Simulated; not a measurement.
# CuZr2Sb3, r2SCAN: a self-consistent calculation at fixed positions

Program: an electronic-structure code (development build), plane waves with its own PAW datasets. The cell matches entry 1526689 of the Crystallography Open Database, at 1.001 times its volume per atom.

## Input

Lengths are in Å, energies in eV and positions fractional. Keys for the starting density, mixing and convergence are left out.

```yaml
crystal:
  lattice:
    - [3.941826, 0.0, 0.0]
    - [0.0, 3.941826, 0.0]
    - [0.0, 0.0, 8.700248]
  atoms:
    - { symbol: Cu, position: [0.0, 0.0, 0.0] }
    - { symbol: Zr, position: [0.0, 0.5, 0.7365] }
    - { symbol: Zr, position: [0.5, 0.0, 0.2635] }
    - { symbol: Sb, position: [0.5, 0.5, 0.0] }
    - { symbol: Sb, position: [0.0, 0.5, 0.3835] }
    - { symbol: Sb, position: [0.5, 0.0, 0.6165] }
kpoints:
  mp_grid: { grid: [5, 5, 2], shift: [0.5, 0.5, 0.5] }
magnetization:
  spin_polarized: false
scf:
  occupations: { method: fermi_dirac }
  lower_state_search: "off"
hamiltonian:
  pseudopotentials: { kind: paw }
  xc: r2scan
basis:
  ecutwfc: 500
```

## Result

- Free energy: -34521.8787 eV per cell, -5753.6465 eV per atom (its zero depends on the PAW datasets)
- Energy extrapolated to zero smearing: -34521.8310 eV per cell
- Valence electrons: 88
- k-points at the start of the run: 6
- Spin: not polarised

Electrons near each atom are the smooth valence density's integral over a sphere (radii in Å: Cu 1.40, Zr 1.40, Sb 1.40). The spheres may overlap, only waves up to 11 Å⁻¹ are summed, and the values aren't ionic charges.

| Atom | Electrons |
|---|---|
| Cu 1 | 18.47 |
| Zr 2 | 9.95 |
| Zr 3 | 9.95 |
| Sb 4 | 13.23 |
| Sb 5 | 13.24 |
| Sb 6 | 13.24 |

Long-wave Fourier components of the smooth valence density, as its integral over the cell times exp(-iG·r), in electrons:

| h k l | d, Å | Re | Im |
|---|---|---|---|
| 0 0 1 | 8.700 | 9.67 | 0.00 |
| 0 0 2 | 4.350 | 14.1 | 0.00 |
| 0 1 0 | 3.942 | 5.29 | 0.00 |
| 1 0 0 | 3.942 | 5.29 | 0.00 |
| 0 1 1 | 3.591 | 5.47 | -0.43 |
| 0 1 -1 | 3.591 | 5.47 | 0.43 |
| 1 0 1 | 3.591 | 5.47 | 0.43 |
| 1 0 -1 | 3.591 | 5.47 | -0.43 |
| 0 1 2 | 2.921 | 5.75 | -15.4 |
| 0 1 -2 | 2.921 | 5.75 | 15.4 |
| 1 0 2 | 2.921 | 5.75 | 15.4 |
| 1 0 -2 | 2.921 | 5.75 | -15.4 |
| 0 0 3 | 2.900 | 36.1 | 0.00 |
| 1 1 0 | 2.787 | -4.89 | 0.00 |

This state isn't known to be the ground state.
